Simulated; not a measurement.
# B2Os3Lu, r2SCAN: a self-consistent calculation at fixed positions

Program: an electronic-structure code (development build), plane waves with its own PAW datasets. The cell is strained, with displaced atoms. It was generated, and needn't be a real material.

## Input

Lengths are in Å, energies in eV and positions fractional. Keys for the starting density, mixing and convergence are left out.

```yaml
crystal:
  lattice:
    - [5.619443, -0.003986, -0.016852]
    - [-2.813173, 4.883056, -0.002115]
    - [-0.009465, -0.006836, 3.132378]
  atoms:
    - { symbol: B, position: [0.331218, 0.691859, 0.999098] }
    - { symbol: B, position: [0.670234, 0.323834, 0.008001] }
    - { symbol: Os, position: [0.498721, 0.002266, 0.50492] }
    - { symbol: Os, position: [0.496421, 0.503258, 0.502169] }
    - { symbol: Os, position: [0.987412, 0.489633, 0.505512] }
    - { symbol: Lu, position: [0.008017, 0.006409, 0.997226] }
kpoints:
  mp_grid: { grid: [4, 4, 6], shift: [0.5, 0.0, 0.0] }
magnetization:
  spin_polarized: false
scf:
  occupations: { method: cold, width: 0.0264 }
  lower_state_search: "off"
hamiltonian:
  pseudopotentials: { kind: paw }
  xc: r2scan
basis:
  ecutwfc: 500
```

## Result

- Free energy: -49251.3001 eV per cell, -8208.5500 eV per atom (its zero depends on the PAW datasets)
- Energy extrapolated to zero smearing: -49251.3000 eV per cell
- Valence electrons: 79
- k-points at the start of the run: 48
- Spin: not polarised

Electrons near each atom are the smooth valence density's integral over a sphere (radii in Å: B 1.15, Os 1.40, Lu 1.40). The spheres may overlap, only waves up to 11 Å⁻¹ are summed, and the values aren't ionic charges.

| Atom | Electrons |
|---|---|
| B 1 | 3.06 |
| B 2 | 3.12 |
| Os 3 | 15.12 |
| Os 4 | 14.91 |
| Os 5 | 15.04 |
| Lu 6 | 22.81 |

Long-wave Fourier components of the smooth valence density, as its integral over the cell times exp(-iG·r), in electrons:

| h k l | d, Å | Re | Im |
|---|---|---|---|
| 0 1 0 | 4.881 | 6.64 | -1.52 |
| 1 -1 0 | 4.873 | 5.75 | -0.25 |
| 1 0 0 | 4.867 | 6.21 | -0.44 |
| 0 0 1 | 3.132 | -7.95 | 1.00 |
| 1 -2 0 | 2.818 | 10.2 | -0.56 |
| 1 1 0 | 2.814 | 10.2 | -2.83 |
| 2 -1 0 | 2.810 | 10.2 | -2.03 |
| 1 0 -1 | 2.643 | 22.6 | -1.40 |
| 0 1 -1 | 2.641 | 22.8 | -0.29 |
| 1 -1 -1 | 2.639 | 22.4 | -0.17 |
| 1 -1 1 | 2.631 | 22.2 | -0.38 |
| 0 1 1 | 2.631 | 22.6 | 0.04 |
| 1 0 1 | 2.625 | 22.5 | -0.94 |
| 0 2 0 | 2.441 | 34.7 | -0.63 |

This state isn't known to be the ground state.
